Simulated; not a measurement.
# F6Ho6B2P2, PBE +U: a self-consistent calculation at fixed positions

Program: an electronic-structure code (development build), plane waves with its own PAW datasets. The cell is a known structure type with other elements put in, at an estimated volume. It was generated, and needn't be a real material.

## Input

Lengths are in Å, energies in eV and positions fractional. Keys for the starting density, mixing and convergence are left out.

```yaml
crystal:
  lattice:
    - [5.162995, 0.0, 0.0]
    - [-2.581497, 4.471287, 0.0]
    - [0.0, 0.0, 12.474047]
  atoms:
    - { symbol: F, position: [0.51558, 0.03116, 0.25] }
    - { symbol: F, position: [0.48442, 0.51558, 0.75] }
    - { symbol: F, position: [0.96884, 0.48442, 0.25] }
    - { symbol: F, position: [0.48442, 0.96884, 0.75] }
    - { symbol: F, position: [0.51558, 0.48442, 0.25] }
    - { symbol: F, position: [0.03116, 0.51558, 0.75] }
    - { symbol: Ho, position: [0.0, 0.0, 0.25], spin: 4.0 }
    - { symbol: Ho, position: [0.0, 0.0, 0.75], spin: 4.0 }
    - { symbol: Ho, position: [0.3333, 0.6667, 0.10001], spin: 4.0 }
    - { symbol: Ho, position: [0.6666, 0.3333, 0.60001], spin: 4.0 }
    - { symbol: Ho, position: [0.3333, 0.6667, 0.39999], spin: 4.0 }
    - { symbol: Ho, position: [0.6667, 0.3334, 0.89999], spin: 4.0 }
    - { symbol: B, position: [0.3333, 0.6667, 0.75] }
    - { symbol: B, position: [0.6666, 0.3333, 0.25] }
    - { symbol: P, position: [0.0, 0.0, 0.0] }
    - { symbol: P, position: [0.0, 0.0, 0.5] }
kpoints:
  mp_grid: { grid: [4, 4, 2], shift: [0.0, 0.0, 0.5] }
magnetization:
  spin_polarized: true
scf:
  occupations: { method: fermi_dirac, width: 0.0655 }
hamiltonian:
  pseudopotentials: { kind: paw }
  xc: pbe
  hubbard:
    sites: [{ species: Ho, l: f, u_eff: 3.21 }]
    projectors: all-electron-ortho-atomic
basis:
  ecutwfc: 420
```

## Result

- Free energy: -74586.8387 eV per cell, -4661.6774 eV per atom (its zero depends on the PAW datasets)
- Energy extrapolated to zero smearing: -74586.7985 eV per cell
- Valence electrons: 184
- k-points at the start of the run: 16
- Spin: collinear
- Total spin moment of the cell: about 17.4 μB

Electrons near each atom are the smooth valence density's integral over a sphere (radii in Å: F 0.96, Ho 1.40, B 1.15, P 1.39). The spheres may overlap, only waves up to 11 Å⁻¹ are summed, and the values aren't ionic charges. The spin moments are the program's own, from other spheres that don't overlap.

| Atom | Electrons | Spin moment, μB |
|---|---|---|
| F 1 | 6.90 | -0.03 |
| F 2 | 6.90 | -0.03 |
| F 3 | 6.90 | -0.03 |
| F 4 | 6.90 | -0.03 |
| F 5 | 6.90 | -0.03 |
| F 6 | 6.90 | -0.03 |
| Ho 7 | 19.08 | 3.03 |
| Ho 8 | 19.08 | 3.03 |
| Ho 9 | 18.99 | 3.02 |
| Ho 10 | 18.99 | 3.02 |
| Ho 11 | 18.99 | 3.02 |
| Ho 12 | 18.99 | 3.02 |
| B 13 | 5.90 | -0.10 |
| B 14 | 5.90 | -0.10 |
| P 15 | 4.30 | -0.08 |
| P 16 | 4.30 | -0.08 |

Long-wave Fourier components of the smooth valence density, as its integral over the cell times exp(-iG·r), in electrons:

| h k l | d, Å | Re | Im |
|---|---|---|---|
| 0 0 2 | 6.237 | -49.3 | 0.00 |
| 0 1 0 | 4.471 | -7.67 | 0.01 |
| 1 0 0 | 4.471 | -7.68 | -0.01 |
| 1 -1 0 | 4.471 | -7.69 | -0.01 |
| 0 1 1 | 4.209 | 25.2 | 0.00 |
| 0 1 -1 | 4.209 | -25.2 | 0.01 |
| 1 0 1 | 4.209 | -25.2 | 0.00 |
| 1 0 -1 | 4.209 | 25.2 | 0.01 |
| 1 -1 1 | 4.209 | 25.2 | 0.01 |
| 1 -1 -1 | 4.209 | -25.2 | -0.01 |
| 0 1 2 | 3.634 | -21.6 | -0.01 |
| 0 1 -2 | 3.634 | -21.6 | 0.01 |
| 1 0 2 | 3.634 | -21.6 | 0.01 |
| 1 0 -2 | 3.634 | -21.6 | -0.01 |

This state isn't known to be the ground state. An open f shell has many self-consistent states, and a run often ends in a higher one.
